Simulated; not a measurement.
# Te2Cu4Na4O12, a composed functional: a self-consistent calculation at fixed positions

Program: an electronic-structure code (development build), plane waves with its own PAW datasets. The cell is strained, with displaced atoms. It was generated, and needn't be a real material.

## Input

Lengths are in Å, energies in eV and positions fractional. Keys for the starting density, mixing and convergence are left out.

```yaml
crystal:
  lattice:
    - [6.044103, 4.31479, 5.362142]
    - [2.807442, -4.30553, -0.020929]
    - [2.367157, -0.016539, -5.377003]
  atoms:
    - { symbol: Te, position: [0.003521, 0.028174, 0.020476] }
    - { symbol: Te, position: [0.479509, 0.489297, 0.465117] }
    - { symbol: Cu, position: [0.323984, 0.008911, 0.348335] }
    - { symbol: Cu, position: [0.847569, 0.514352, 0.838105] }
    - { symbol: Cu, position: [0.165794, 0.493575, 0.18318] }
    - { symbol: Cu, position: [0.673688, 0.960511, 0.694333] }
    - { symbol: Na, position: [0.105983, 0.730864, 0.587997] }
    - { symbol: Na, position: [0.59373, 0.235345, 0.099798] }
    - { symbol: Na, position: [0.416422, 0.791092, 0.888316] }
    - { symbol: Na, position: [0.896963, 0.21762, 0.439156] }
    - { symbol: O, position: [0.173702, 0.856592, 0.020049] }
    - { symbol: O, position: [0.681506, 0.34992, 0.451281] }
    - { symbol: O, position: [0.482082, 0.205991, 0.688183] }
    - { symbol: O, position: [0.965608, 0.675953, 0.18036] }
    - { symbol: O, position: [0.325172, 0.615124, 0.55874] }
    - { symbol: O, position: [0.834994, 0.161761, 0.013301] }
    - { symbol: O, position: [0.99759, 0.362699, 0.812486] }
    - { symbol: O, position: [0.509895, 0.830593, 0.362038] }
    - { symbol: O, position: [0.381675, 0.407537, 0.216255] }
    - { symbol: O, position: [0.885736, 0.866889, 0.764665] }
    - { symbol: O, position: [0.124819, 0.135893, 0.283824] }
    - { symbol: O, position: [0.641613, 0.61369, 0.795422] }
kpoints:
  mp_grid: { grid: [2, 4, 3], shift: [0.0, 0.5, 0.0] }
magnetization:
  spin_polarized: false
scf:
  occupations: { method: fermi_dirac, width: 0.0466 }
  lower_state_search: "off"
hamiltonian:
  pseudopotentials: { kind: paw }
  xc: { exchange: { pbe: 0.29, rpbe: 0.71 }, correlation: pbe }
basis:
  ecutwfc: 420
```

## Result

- Free energy: -53249.4459 eV per cell, -2420.4294 eV per atom (its zero depends on the PAW datasets)
- Energy extrapolated to zero smearing: -53249.4122 eV per cell
- Valence electrons: 216
- k-points at the start of the run: 12
- Spin: not polarised

Electrons near each atom are the smooth valence density's integral over a sphere (radii in Å: Te 1.40, Cu 1.40, Na 1.40, O 0.95). The spheres may overlap, only waves up to 11 Å⁻¹ are summed, and the values aren't ionic charges.

| Atom | Electrons |
|---|---|
| Te 1 | 16.56 |
| Te 2 | 16.85 |
| Cu 3 | 19.07 |
| Cu 4 | 20.27 |
| Cu 5 | 19.23 |
| Cu 6 | 19.09 |
| Na 7 | 8.43 |
| Na 8 | 8.44 |
| Na 9 | 8.36 |
| Na 10 | 8.46 |
| O 11 | 5.83 |
| O 12 | 5.67 |
| O 13 | 5.89 |
| O 14 | 5.74 |
| O 15 | 5.82 |
| O 16 | 5.96 |
| O 17 | 5.94 |
| O 18 | 5.88 |
| O 19 | 6.07 |
| O 20 | 5.85 |
| O 21 | 5.92 |
| O 22 | 5.72 |

Long-wave Fourier components of the smooth valence density, as its integral over the cell times exp(-iG·r), in electrons:

| h k l | d, Å | Re | Im |
|---|---|---|---|
| 1 0 0 | 8.813 | 3.27 | -1.46 |
| 0 0 1 | 5.510 | 0.06 | -1.63 |
| 1 0 -1 | 5.369 | 90.7 | 8.18 |
| 0 1 0 | 5.005 | -1.80 | 0.56 |
| 2 0 0 | 4.407 | 9.06 | 6.34 |
| 1 1 0 | 4.402 | 9.55 | 0.53 |
| 1 -1 0 | 4.304 | -17.2 | 2.99 |
| 0 1 1 | 4.205 | -22.9 | 1.16 |
| 1 0 1 | 4.191 | -16.7 | 8.01 |
| 1 -1 -1 | 4.100 | 2.24 | 2.38 |
| 2 0 -1 | 4.010 | 11.0 | -2.77 |
| 1 1 1 | 3.550 | -1.81 | -11.5 |
| 2 -1 -1 | 3.367 | 17.6 | 5.36 |
| 2 1 0 | 3.352 | -0.48 | -6.76 |

This state isn't known to be the ground state.
